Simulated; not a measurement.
# Rb2Sb2Ba, r2SCAN: a self-consistent calculation at fixed positions

Program: an electronic-structure code (development build), plane waves with its own PAW datasets. The cell is a known structure type with other elements put in, then strained and with its atoms displaced. It was generated, and needn't be a real material.

## Input

Lengths are in Å, energies in eV and positions fractional. Keys for the starting density, mixing and convergence are left out.

```yaml
crystal:
  lattice:
    - [2.721165, 4.648453, -0.102161]
    - [-2.73849, 4.658456, -0.020503]
    - [-0.138664, -0.120261, 9.24806]
  atoms:
    - { symbol: Rb, position: [0.30199, 0.330459, 0.628579] }
    - { symbol: Rb, position: [0.692432, 0.639621, 0.383979] }
    - { symbol: Sb, position: [0.358403, 0.320153, 0.267971] }
    - { symbol: Sb, position: [0.681223, 0.645167, 0.750613] }
    - { symbol: Ba, position: [0.97403, 0.002402, 0.008678] }
kpoints:
  mp_grid: { grid: [4, 4, 2], shift: [0.0, 0.0, 0.5] }
magnetization:
  spin_polarized: false
scf:
  occupations: { method: cold, width: 0.0159 }
  lower_state_search: "off"
hamiltonian:
  pseudopotentials: { kind: paw }
  xc: r2scan
basis:
  ecutwfc: 500
```

## Result

- Free energy: -25519.9553 eV per cell, -5103.9911 eV per atom (its zero depends on the PAW datasets)
- Energy extrapolated to zero smearing: -25519.9553 eV per cell
- Valence electrons: 58
- k-points at the start of the run: 16
- Spin: not polarised

Electrons near each atom are the smooth valence density's integral over a sphere (radii in Å: Rb 1.40, Sb 1.40, Ba 1.40). The spheres may overlap, only waves up to 11 Å⁻¹ are summed, and the values aren't ionic charges.

| Atom | Electrons |
|---|---|
| Rb 1 | 7.52 |
| Rb 2 | 7.52 |
| Sb 3 | 13.10 |
| Sb 4 | 13.10 |
| Ba 5 | 7.27 |

Long-wave Fourier components of the smooth valence density, as its integral over the cell times exp(-iG·r), in electrons:

| h k l | d, Å | Re | Im |
|---|---|---|---|
| 0 0 1 | 9.243 | -4.53 | 0.08 |
| 0 1 0 | 4.716 | -13.4 | -2.12 |
| 1 0 0 | 4.699 | -10.8 | 2.51 |
| 1 1 0 | 4.652 | -12.0 | 0.27 |
| 0 0 2 | 4.621 | -17.1 | 2.07 |
| 1 0 -1 | 4.256 | 20.4 | -0.40 |
| 0 1 1 | 4.223 | -1.86 | -0.70 |
| 1 1 -1 | 4.200 | -3.05 | 1.96 |
| 0 1 -1 | 4.180 | 22.9 | 3.25 |
| 1 0 1 | 4.124 | -2.53 | 3.68 |
| 1 1 1 | 4.112 | 24.0 | -1.13 |
| 1 0 -2 | 3.361 | 21.1 | 1.81 |
| 1 1 -2 | 3.322 | 6.55 | 0.61 |
| 0 1 2 | 3.322 | 7.73 | -0.71 |

This state isn't known to be the ground state.
